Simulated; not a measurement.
# Li, r2SCAN: a self-consistent calculation at fixed positions

Program: an electronic-structure code (development build), plane waves with its own PAW datasets. The system is an isolated atom, molecule or cluster in a periodic box.

## Input

Lengths are in Å, energies in eV and positions fractional. Keys for the starting density, mixing and convergence are left out.

```yaml
crystal:
  lattice:
    - [11.023565, 0.0, 0.0]
    - [0.0, 10.797967, 0.0]
    - [0.0, 0.0, 11.449947]
  atoms:
    - { symbol: Li, position: [0.5, 0.5, 0.5], spin: 1.0 }
kpoints:
  mp_grid: { grid: [1, 1, 1], shift: [0.0, 0.0, 0.0] }
magnetization:
  spin_polarized: true
scf:
  occupations: { method: gaussian, width: 0.0126 }
hamiltonian:
  pseudopotentials: { kind: paw }
  xc: r2scan
basis:
  ecutwfc: 500
```

## Result

- Free energy: -203.5635 eV per cell, -203.5635 eV per atom (its zero depends on the PAW datasets)
- Energy extrapolated to zero smearing: -203.5635 eV per cell
- Valence electrons: 3
- k-points at the start of the run: 1
- Spin: collinear
- Total spin moment of the cell: about 1.0 μB

Electrons near each atom are the smooth valence density's integral over a sphere (radii in Å: Li 1.40). The spheres may overlap, only waves up to 11 Å⁻¹ are summed, and the values aren't ionic charges. The spin moments are the program's own, from other spheres that don't overlap.

| Atom | Electrons | Spin moment, μB |
|---|---|---|
| Li 1 | 2.21 | 0.99 |

Long-wave Fourier components of the smooth valence density, as its integral over the cell times exp(-iG·r), in electrons:

| h k l | d, Å | Re | Im |
|---|---|---|---|
| 0 0 1 | 11.450 | -2.77 | 0.00 |
| 1 0 0 | 11.024 | -2.75 | 0.00 |
| 0 1 0 | 10.798 | -2.74 | 0.00 |
| 1 0 1 | 7.941 | 2.57 | 0.00 |
| 1 0 -1 | 7.941 | 2.57 | 0.00 |
| 0 1 1 | 7.856 | 2.56 | 0.00 |
| 0 1 -1 | 7.856 | 2.56 | 0.00 |
| 1 1 0 | 7.714 | 2.55 | 0.00 |
| 1 -1 0 | 7.714 | 2.55 | 0.00 |
| 1 1 1 | 6.397 | -2.41 | 0.00 |
| 1 1 -1 | 6.397 | -2.41 | 0.00 |
| 1 -1 1 | 6.397 | -2.41 | 0.00 |
| 1 -1 -1 | 6.397 | -2.41 | 0.00 |
| 0 0 2 | 5.725 | 2.32 | 0.00 |

This state isn't known to be the ground state.
